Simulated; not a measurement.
# Cu4Se8Sc4, a composed functional +U: a self-consistent calculation at fixed positions

Program: an electronic-structure code (development build), plane waves with its own PAW datasets. The cell is a known structure type with other elements put in, at an estimated volume. It was generated, and needn't be a real material.

## Input

Lengths are in Å, energies in eV and positions fractional. Keys for the starting density, mixing and convergence are left out.

```yaml
crystal:
  lattice:
    - [13.482506, 0.0, 0.0]
    - [0.0, 3.989932, 0.0]
    - [0.0, 0.0, 6.304597]
  atoms:
    - { symbol: Cu, position: [0.4465, 0.25, 0.3919] }
    - { symbol: Cu, position: [0.0535, 0.75, 0.8919] }
    - { symbol: Cu, position: [0.9465, 0.25, 0.1081] }
    - { symbol: Cu, position: [0.5535, 0.75, 0.6081] }
    - { symbol: Se, position: [0.4623, 0.25, 0.7597] }
    - { symbol: Se, position: [0.0377, 0.75, 0.2597] }
    - { symbol: Se, position: [0.9623, 0.25, 0.7403] }
    - { symbol: Se, position: [0.5377, 0.75, 0.2403] }
    - { symbol: Sc, position: [0.13488, 0.25, 0.4925] }
    - { symbol: Sc, position: [0.36512, 0.75, 0.9925] }
    - { symbol: Sc, position: [0.63488, 0.25, 0.0075] }
    - { symbol: Sc, position: [0.86512, 0.75, 0.5075] }
    - { symbol: Se, position: [0.2934, 0.25, 0.231] }
    - { symbol: Se, position: [0.2066, 0.75, 0.731] }
    - { symbol: Se, position: [0.7934, 0.25, 0.269] }
    - { symbol: Se, position: [0.7066, 0.75, 0.769] }
kpoints:
  mp_grid: { grid: [2, 5, 3], shift: [0.0, 0.5, 0.5] }
magnetization:
  spin_polarized: false
scf:
  occupations: { method: fermi_dirac }
  lower_state_search: "off"
hamiltonian:
  pseudopotentials: { kind: paw }
  xc: { exchange: r2scan, correlation: pbesol }
  hubbard:
    projectors: all-electron-ortho-atomic
    sites: [{ species: Cu, l: d, u_eff: 2.85 }]
basis:
  ecutwfc: 500
```

## Result

- Free energy: -79012.9036 eV per cell, -4938.3065 eV per atom (its zero depends on the PAW datasets)
- Energy extrapolated to zero smearing: -79012.9034 eV per cell
- Valence electrons: 248
- k-points at the start of the run: 12
- Spin: not polarised

Electrons near each atom are the smooth valence density's integral over a sphere (radii in Å: Cu 1.40, Se 1.40, Sc 1.40). The spheres may overlap, only waves up to 11 Å⁻¹ are summed, and the values aren't ionic charges.

| Atom | Electrons |
|---|---|
| Cu 1 | 18.68 |
| Cu 2 | 18.68 |
| Cu 3 | 18.68 |
| Cu 4 | 18.68 |
| Se 5 | 15.29 |
| Se 6 | 15.29 |
| Se 7 | 15.29 |
| Se 8 | 15.29 |
| Sc 9 | 9.38 |
| Sc 10 | 9.38 |
| Sc 11 | 9.38 |
| Sc 12 | 9.38 |
| Se 13 | 15.23 |
| Se 14 | 15.23 |
| Se 15 | 15.23 |
| Se 16 | 15.23 |

Eigenvalues of the Hubbard occupation matrices (for one spin):

- Cu 1 3d: 0.98 0.98 0.99 0.99 0.99
- Cu 2 3d: 0.98 0.98 0.99 0.99 0.99
- Cu 3 3d: 0.98 0.98 0.99 0.99 0.99
- Cu 4 3d: 0.98 0.98 0.99 0.99 0.99

Long-wave Fourier components of the smooth valence density, as its integral over the cell times exp(-iG·r), in electrons:

| h k l | d, Å | Re | Im |
|---|---|---|---|
| 2 0 0 | 6.741 | 53.1 | 0.00 |
| 1 0 1 | 5.711 | 22.5 | 0.00 |
| 1 0 -1 | 5.711 | 22.5 | 0.00 |
| 2 0 1 | 4.605 | 28.1 | 0.00 |
| 2 0 -1 | 4.605 | -28.1 | 0.00 |
| 3 0 1 | 3.660 | 51.7 | 0.00 |
| 3 0 -1 | 3.660 | 51.7 | 0.00 |
| 2 1 0 | 3.434 | 57.4 | 0.00 |
| 2 -1 0 | 3.434 | -57.4 | 0.00 |
| 0 1 1 | 3.372 | -39.5 | 0.00 |
| 0 1 -1 | 3.372 | 39.5 | 0.00 |
| 4 0 0 | 3.371 | 36.4 | 0.00 |
| 1 1 1 | 3.271 | 29.4 | 0.00 |
| 1 1 -1 | 3.271 | 29.4 | 0.00 |

This state isn't known to be the ground state.
